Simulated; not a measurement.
# Sb2Cd2Br2S4, r2SCAN: a self-consistent calculation at fixed positions

Program: an electronic-structure code (development build), plane waves with its own PAW datasets. The cell matches entry 4001492 of the Crystallography Open Database, at 0.979 times its volume per atom.

## Input

Lengths are in Å, energies in eV and positions fractional. Keys for the starting density, mixing and convergence are left out.

```yaml
crystal:
  lattice:
    - [0.0, 3.903149, 0.0]
    - [6.423168, -1.951575, 0.0]
    - [0.185824, 0.0, -9.590756]
  atoms:
    - { symbol: Sb, position: [0.28673, 0.57346, 0.31185] }
    - { symbol: Sb, position: [0.71327, 0.42654, 0.68815] }
    - { symbol: Cd, position: [0.0, 0.0, 0.0] }
    - { symbol: Cd, position: [0.0, 0.0, 0.5] }
    - { symbol: Br, position: [0.36487, 0.72974, 0.92411] }
    - { symbol: Br, position: [0.63513, 0.27026, 0.07589] }
    - { symbol: S, position: [0.35424, 0.70848, 0.54971] }
    - { symbol: S, position: [0.64576, 0.29152, 0.45029] }
    - { symbol: S, position: [0.91539, 0.83078, 0.25877] }
    - { symbol: S, position: [0.08461, 0.16922, 0.74123] }
kpoints:
  mp_grid: { grid: [5, 3, 2], shift: [0.5, 0.0, 0.5] }
magnetization:
  spin_polarized: false
scf:
  occupations: { method: fermi_dirac }
  lower_state_search: "off"
hamiltonian:
  pseudopotentials: { kind: paw }
  xc: r2scan
basis:
  ecutwfc: 500
```

## Result

- Free energy: -38749.9313 eV per cell, -3874.9931 eV per atom (its zero depends on the PAW datasets)
- Energy extrapolated to zero smearing: -38749.9313 eV per cell
- Valence electrons: 108
- k-points at the start of the run: 15
- Spin: not polarised

Electrons near each atom are the smooth valence density's integral over a sphere (radii in Å: Sb 1.40, Cd 1.40, Br 1.40, S 1.32). The spheres may overlap, only waves up to 11 Å⁻¹ are summed, and the values aren't ionic charges.

| Atom | Electrons |
|---|---|
| Sb 1 | 12.92 |
| Sb 2 | 12.92 |
| Cd 3 | 18.62 |
| Cd 4 | 18.67 |
| Br 5 | 6.12 |
| Br 6 | 6.12 |
| S 7 | 5.37 |
| S 8 | 5.37 |
| S 9 | 5.36 |
| S 10 | 5.36 |

Long-wave Fourier components of the smooth valence density, as its integral over the cell times exp(-iG·r), in electrons:

| h k l | d, Å | Re | Im |
|---|---|---|---|
| 0 0 1 | 9.591 | -10.3 | 0.00 |
| 0 1 0 | 6.422 | 13.7 | 0.00 |
| 0 1 1 | 5.385 | 19.5 | 0.00 |
| 0 1 -1 | 5.289 | -1.39 | 0.00 |
| 0 0 2 | 4.795 | 21.1 | 0.00 |
| 0 1 2 | 3.878 | 28.7 | 0.00 |
| 0 1 -2 | 3.807 | 47.9 | 0.00 |
| 1 -1 0 | 3.735 | 22.2 | 0.00 |
| 1 0 0 | 3.735 | 22.2 | 0.00 |
| 1 -1 -1 | 3.487 | -9.40 | 0.00 |
| 1 0 1 | 3.487 | -9.40 | 0.00 |
| 1 0 -1 | 3.473 | 11.1 | 0.00 |
| 1 -1 1 | 3.473 | 11.1 | 0.00 |
| 0 2 0 | 3.211 | 24.8 | 0.00 |

This state isn't known to be the ground state.
